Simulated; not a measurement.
# Cs2Cl6Re, HSE06: a self-consistent calculation at fixed positions

Program: an electronic-structure code (development build), plane waves with its own PAW datasets. The cell is strained, with displaced atoms. It was generated, and needn't be a real material.

## Input

Lengths are in Å, energies in eV and positions fractional. Keys for the starting density, mixing and convergence are left out.

```yaml
crystal:
  lattice:
    - [-0.0156, 5.183988, 5.186171]
    - [5.182801, -0.009353, 5.179924]
    - [5.182635, 5.177575, -0.009187]
  atoms:
    - { symbol: Cs, position: [0.205527, 0.255943, 0.262146] }
    - { symbol: Cs, position: [0.768275, 0.704544, 0.747303] }
    - { symbol: Cl, position: [0.760322, 0.273265, 0.211666] }
    - { symbol: Cl, position: [0.227185, 0.802064, 0.190858] }
    - { symbol: Cl, position: [0.232918, 0.786058, 0.77451] }
    - { symbol: Cl, position: [0.798909, 0.209138, 0.721758] }
    - { symbol: Cl, position: [0.299428, 0.177625, 0.760169] }
    - { symbol: Cl, position: [0.740912, 0.7758, 0.27864] }
    - { symbol: Re, position: [0.98819, 0.998749, 0.032707] }
kpoints:
  mp_grid: { grid: [2, 2, 2], shift: [0, 0, 0] }
magnetization:
  spin_polarized: false
scf:
  occupations: { method: fermi_dirac }
hamiltonian:
  pseudopotentials: { kind: paw }
  xc: hse06
basis:
  ecutwfc: 420
```

## Result

The hybrid ran on the mesh above. Its free energy and density were then corrected to a 3×3×3 mesh, by adding the change that a PBE run showed between the two meshes.

- Free energy: -28710.9916 eV per cell, -3190.1102 eV per atom (its zero depends on the PAW datasets)
- Valence electrons: 75
- k-points at the start of the run: 8
- Spin: not polarised

Electrons near each atom are the smooth valence density's integral over a sphere (radii in Å: Cs 1.40, Cl 1.28, Re 1.40). The spheres may overlap, only waves up to 11 Å⁻¹ are summed, and the values aren't ionic charges.

| Atom | Electrons |
|---|---|
| Cs 1 | 6.70 |
| Cs 2 | 6.70 |
| Cl 3 | 6.25 |
| Cl 4 | 6.45 |
| Cl 5 | 6.25 |
| Cl 6 | 6.20 |
| Cl 7 | 6.21 |
| Cl 8 | 6.23 |
| Re 9 | 13.56 |

Long-wave Fourier components of the smooth valence density, as the integral over the cell of the density times exp(-iG·r), in electrons:

| h k l | d, Å | Re | Im |
|---|---|---|---|
| 1 0 0 | 6.001 | 16.5 | 1.24 |
| 0 1 0 | 5.992 | 17.9 | 0.00 |
| 0 0 1 | 5.991 | 14.3 | -1.72 |
| 1 1 1 | 5.977 | 16.8 | -1.71 |
| 0 1 1 | 5.191 | 10.3 | 1.02 |
| 1 1 0 | 5.188 | 10.9 | -4.80 |
| 1 0 1 | 5.185 | 11.6 | -6.27 |
| 1 0 -1 | 3.675 | 8.36 | 0.77 |
| 1 -1 0 | 3.674 | 8.81 | -3.30 |
| 0 1 -1 | 3.668 | 10.1 | 1.57 |
| 2 1 1 | 3.666 | 9.08 | 2.12 |
| 1 2 1 | 3.664 | 9.64 | 4.71 |
| 1 1 2 | 3.663 | 9.40 | -6.89 |
| 1 -1 -1 | 3.135 | 2.29 | 1.52 |

This state isn't known to be the ground state.
